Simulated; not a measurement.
# Sb2Na6, PBE: a self-consistent calculation at fixed positions

Program: an electronic-structure code (development build), plane waves with its own PAW datasets. The cell is strained, with displaced atoms. It was generated, and needn't be a real material.

## Input

Lengths are in Å, energies in eV and positions fractional. Keys for the starting density, mixing and convergence are left out.

```yaml
crystal:
  lattice:
    - [5.364423, -0.002982, 0.006203]
    - [-2.684794, 4.639648, -0.011047]
    - [0.011, -0.016269, 9.462423]
  atoms:
    - { symbol: Sb, position: [0.331466, 0.665346, 0.245335] }
    - { symbol: Sb, position: [0.710558, 0.333935, 0.751242] }
    - { symbol: Na, position: [0.964708, 0.968638, 0.253228] }
    - { symbol: Na, position: [0.037752, 0.069409, 0.763699] }
    - { symbol: Na, position: [0.408129, 0.760745, 0.584451] }
    - { symbol: Na, position: [0.656558, 0.33089, 0.067752] }
    - { symbol: Na, position: [0.266838, 0.655116, 0.926745] }
    - { symbol: Na, position: [0.656929, 0.35236, 0.441889] }
kpoints:
  mp_grid: { grid: [4, 4, 2], shift: [0.0, 0.5, 0.0] }
magnetization:
  spin_polarized: false
scf:
  occupations: { method: fermi_dirac }
  lower_state_search: "off"
hamiltonian:
  pseudopotentials: { kind: paw }
  xc: pbe
basis:
  ecutwfc: 420
```

## Result

- Free energy: -21890.5329 eV per cell, -2736.3166 eV per atom (its zero depends on the PAW datasets)
- Energy extrapolated to zero smearing: -21890.5321 eV per cell
- Valence electrons: 84
- k-points at the start of the run: 16
- Spin: not polarised

Electrons near each atom are the smooth valence density's integral over a sphere (radii in Å: Sb 1.40, Na 1.40). The spheres may overlap, only waves up to 11 Å⁻¹ are summed, and the values aren't ionic charges.

| Atom | Electrons |
|---|---|
| Sb 1 | 13.12 |
| Sb 2 | 13.19 |
| Na 3 | 8.30 |
| Na 4 | 8.33 |
| Na 5 | 8.26 |
| Na 6 | 8.25 |
| Na 7 | 8.29 |
| Na 8 | 8.25 |

Long-wave Fourier components of the smooth valence density, as its integral over the cell times exp(-iG·r), in electrons:

| h k l | d, Å | Re | Im |
|---|---|---|---|
| 0 0 1 | 9.462 | 1.18 | 1.49 |
| 0 0 2 | 4.731 | -20.2 | -0.15 |
| 1 -1 0 | 4.646 | -16.0 | 0.73 |
| 1 0 0 | 4.642 | -9.59 | 2.05 |
| 0 1 0 | 4.638 | -9.74 | -0.63 |
| 1 -1 1 | 4.177 | 4.25 | -5.02 |
| 0 1 -1 | 4.170 | -15.8 | -2.26 |
| 1 0 1 | 4.168 | -2.28 | -1.28 |
| 1 0 -1 | 4.167 | 12.3 | -6.00 |
| 1 -1 -1 | 4.164 | -7.72 | 5.10 |
| 0 1 1 | 4.159 | 9.66 | -0.38 |
| 1 -1 2 | 3.321 | -9.60 | -4.68 |
| 0 1 -2 | 3.318 | -12.4 | 2.49 |
| 1 0 2 | 3.314 | -12.7 | 7.67 |

This state isn't known to be the ground state.
